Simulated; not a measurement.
# LuBi2O4Br, r2SCAN: a self-consistent calculation at fixed positions

Program: an electronic-structure code (development build), plane waves with its own PAW datasets. The cell matches entry 1526531 of the Crystallography Open Database, at 1.002 times its volume per atom.

## Input

Lengths are in Å, energies in eV and positions fractional. Keys for the starting density, mixing and convergence are left out.

```yaml
crystal:
  lattice:
    - [3.843615, 0.0, 0.0]
    - [0.0, 3.843615, 0.0]
    - [0.0, 0.0, 9.126685]
  atoms:
    - { symbol: Lu, position: [0.0, 0.0, 0.0] }
    - { symbol: Bi, position: [0.5, 0.5, 0.7293] }
    - { symbol: Bi, position: [0.5, 0.5, 0.2707] }
    - { symbol: O, position: [0.5, 0.0, 0.854] }
    - { symbol: O, position: [0.0, 0.5, 0.854] }
    - { symbol: O, position: [0.5, 0.0, 0.146] }
    - { symbol: O, position: [0.0, 0.5, 0.146] }
    - { symbol: Br, position: [0.0, 0.0, 0.5] }
kpoints:
  mp_grid: { grid: [5, 5, 2], shift: [0.5, 0.5, 0.5] }
magnetization:
  spin_polarized: false
scf:
  occupations: { method: cold, width: 0.0381 }
  lower_state_search: "off"
hamiltonian:
  pseudopotentials: { kind: paw }
  xc: r2scan
basis:
  ecutwfc: 500
```

## Result

- Free energy: -44639.7838 eV per cell, -5579.9730 eV per atom (its zero depends on the PAW datasets)
- Energy extrapolated to zero smearing: -44639.7838 eV per cell
- Valence electrons: 86
- k-points at the start of the run: 6
- Spin: not polarised

Electrons near each atom are the smooth valence density's integral over a sphere (radii in Å: Lu 1.40, Bi 1.40, O 0.95, Br 1.40). The spheres may overlap, only waves up to 11 Å⁻¹ are summed, and the values aren't ionic charges.

| Atom | Electrons |
|---|---|
| Lu 1 | 22.93 |
| Bi 2 | 12.72 |
| Bi 3 | 12.72 |
| O 4 | 5.74 |
| O 5 | 5.74 |
| O 6 | 5.74 |
| O 7 | 5.74 |
| Br 8 | 6.11 |

Long-wave Fourier components of the smooth valence density, as its integral over the cell times exp(-iG·r), in electrons:

| h k l | d, Å | Re | Im |
|---|---|---|---|
| 0 0 1 | 9.127 | 28.0 | 0.00 |
| 0 0 2 | 4.563 | -1.05 | 0.00 |
| 0 1 0 | 3.844 | 4.22 | 0.00 |
| 1 0 0 | 3.844 | 4.22 | 0.00 |
| 0 1 1 | 3.542 | 17.5 | 0.00 |
| 0 1 -1 | 3.542 | 17.5 | 0.00 |
| 1 0 1 | 3.542 | 17.5 | 0.00 |
| 1 0 -1 | 3.542 | 17.5 | 0.00 |
| 0 0 3 | 3.042 | 3.52 | 0.00 |
| 0 1 2 | 2.940 | 34.6 | 0.00 |
| 0 1 -2 | 2.940 | 34.6 | 0.00 |
| 1 0 2 | 2.940 | 34.6 | 0.00 |
| 1 0 -2 | 2.940 | 34.6 | 0.00 |
| 1 1 0 | 2.718 | 15.6 | 0.00 |

This state isn't known to be the ground state.
